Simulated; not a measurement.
# P2K4Be, PBE: a self-consistent calculation at fixed positions

Program: an electronic-structure code (development build), plane waves with its own PAW datasets. The cell is strained, with displaced atoms. It was generated, and needn't be a real material.

## Input

Lengths are in Å, energies in eV and positions fractional. Keys for the starting density, mixing and convergence are left out.

```yaml
crystal:
  lattice:
    - [5.718543, -0.158463, -0.061371]
    - [-2.996504, 4.723337, 0.05718]
    - [-0.000517, -3.050204, 8.357624]
  atoms:
    - { symbol: P, position: [0.083599, 0.165974, 0.238513] }
    - { symbol: P, position: [0.92589, 0.849471, 0.768948] }
    - { symbol: K, position: [0.365674, 0.740038, 0.135782] }
    - { symbol: K, position: [0.636174, 0.256959, 0.876739] }
    - { symbol: K, position: [0.181849, 0.412158, 0.620563] }
    - { symbol: K, position: [0.823645, 0.634879, 0.390247] }
    - { symbol: Be, position: [0.982755, 0.006838, 0.996469] }
kpoints:
  mp_grid: { grid: [4, 4, 2], shift: [0.5, 0.0, 0.0] }
magnetization:
  spin_polarized: false
scf:
  occupations: { method: fermi_dirac }
  lower_state_search: "off"
hamiltonian:
  pseudopotentials: { kind: paw }
  xc: pbe
basis:
  ecutwfc: 420
```

## Result

- Free energy: -7757.8042 eV per cell, -1108.2577 eV per atom (its zero depends on the PAW datasets)
- Energy extrapolated to zero smearing: -7757.8039 eV per cell
- Valence electrons: 48
- k-points at the start of the run: 16
- Spin: not polarised

Electrons near each atom are the smooth valence density's integral over a sphere (radii in Å: P 1.39, K 1.40, Be 1.31). The spheres may overlap, only waves up to 11 Å⁻¹ are summed, and the values aren't ionic charges.

| Atom | Electrons |
|---|---|
| P 1 | 4.45 |
| P 2 | 4.52 |
| K 3 | 7.86 |
| K 4 | 7.85 |
| K 5 | 7.84 |
| K 6 | 7.85 |
| Be 7 | 2.24 |

Long-wave Fourier components of the smooth valence density, as its integral over the cell times exp(-iG·r), in electrons:

| h k l | d, Å | Re | Im |
|---|---|---|---|
| 0 0 1 | 8.373 | 1.62 | -0.03 |
| 1 -1 0 | 4.919 | 1.48 | 0.92 |
| 1 0 0 | 4.651 | 4.43 | -0.10 |
| 1 -1 1 | 4.601 | -5.72 | -0.89 |
| 0 1 -1 | 4.553 | -0.77 | -0.95 |
| 1 0 -1 | 4.456 | -6.00 | -0.11 |
| 0 1 0 | 4.366 | -5.84 | 1.24 |
| 0 0 2 | 4.187 | -4.64 | 0.31 |
| 1 -1 -1 | 3.954 | -8.29 | 0.60 |
| 1 0 1 | 3.763 | -10.0 | 0.59 |
| 0 1 -2 | 3.713 | -6.58 | -1.63 |
| 1 -1 2 | 3.499 | 16.7 | 0.16 |
| 1 0 -2 | 3.471 | 16.7 | 1.15 |
| 0 1 1 | 3.426 | 15.9 | -2.00 |

This state isn't known to be the ground state.
